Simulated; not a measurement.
# Gd2Mg4, PBE: a self-consistent calculation at fixed positions

Program: an electronic-structure code (development build), plane waves with its own PAW datasets. The cell is strained, with displaced atoms. It was generated, and needn't be a real material.

## Input

Lengths are in Å, energies in eV and positions fractional. Keys for the starting density, mixing and convergence are left out.

```yaml
crystal:
  lattice:
    - [0.063122, 4.247957, 4.344926]
    - [4.343543, 0.053697, 4.354351]
    - [4.290583, 4.204423, 0.106656]
  atoms:
    - { symbol: Gd, position: [0.954138, 0.030658, 0.030583], spin: 7.0 }
    - { symbol: Gd, position: [0.232947, 0.258749, 0.253825], spin: 7.0 }
    - { symbol: Mg, position: [0.657934, 0.59019, 0.631866] }
    - { symbol: Mg, position: [0.125963, 0.56098, 0.660509] }
    - { symbol: Mg, position: [0.600341, 0.638106, 0.107572] }
    - { symbol: Mg, position: [0.65284, 0.118128, 0.59617] }
kpoints:
  mp_grid: { grid: [4, 4, 4], shift: [0.5, 0.5, 0.5] }
magnetization:
  spin_polarized: true
scf:
  occupations: { method: cold, width: 0.0772 }
hamiltonian:
  pseudopotentials: { kind: paw }
  xc: pbe
basis:
  ecutwfc: 420
```

## Result

- Free energy: -26359.7198 eV per cell, -4393.2866 eV per atom (its zero depends on the PAW datasets)
- Energy extrapolated to zero smearing: -26359.7196 eV per cell
- Valence electrons: 76
- k-points at the start of the run: 32
- Spin: collinear
- Total spin moment of the cell: about 15.5 μB

Electrons near each atom are the smooth valence density's integral over a sphere (radii in Å: Gd 1.40, Mg 1.40). The spheres may overlap, only waves up to 11 Å⁻¹ are summed, and the values aren't ionic charges. The spin moments are the program's own, from other spheres that don't overlap.

| Atom | Electrons | Spin moment, μB |
|---|---|---|
| Gd 1 | 15.69 | 7.21 |
| Gd 2 | 15.66 | 7.24 |
| Mg 3 | 9.00 | 0.02 |
| Mg 4 | 8.99 | 0.01 |
| Mg 5 | 8.97 | 0.01 |
| Mg 6 | 8.99 | 0.02 |

Long-wave Fourier components of the smooth valence density, as its integral over the cell times exp(-iG·r), in electrons:

| h k l | d, Å | Re | Im |
|---|---|---|---|
| 1 1 1 | 5.004 | 4.53 | -1.70 |
| 0 1 0 | 4.920 | -1.25 | -8.41 |
| 1 0 0 | 4.908 | 4.66 | 3.09 |
| 0 0 1 | 4.841 | 2.84 | -3.79 |
| 1 1 0 | 4.294 | -1.44 | -0.14 |
| 0 1 1 | 4.284 | -0.08 | -3.93 |
| 1 0 1 | 4.199 | -2.26 | -0.09 |
| 1 2 1 | 3.075 | 19.6 | -0.68 |
| 2 1 1 | 3.037 | 20.4 | 5.36 |
| 1 1 2 | 3.002 | 20.3 | -3.14 |
| 1 -1 0 | 2.996 | 19.2 | 9.52 |
| 1 0 -1 | 2.993 | 19.0 | 0.64 |
| 0 1 -1 | 2.968 | 19.1 | 7.95 |
| 2 2 1 | 2.620 | 19.5 | -17.0 |

This state isn't known to be the ground state.
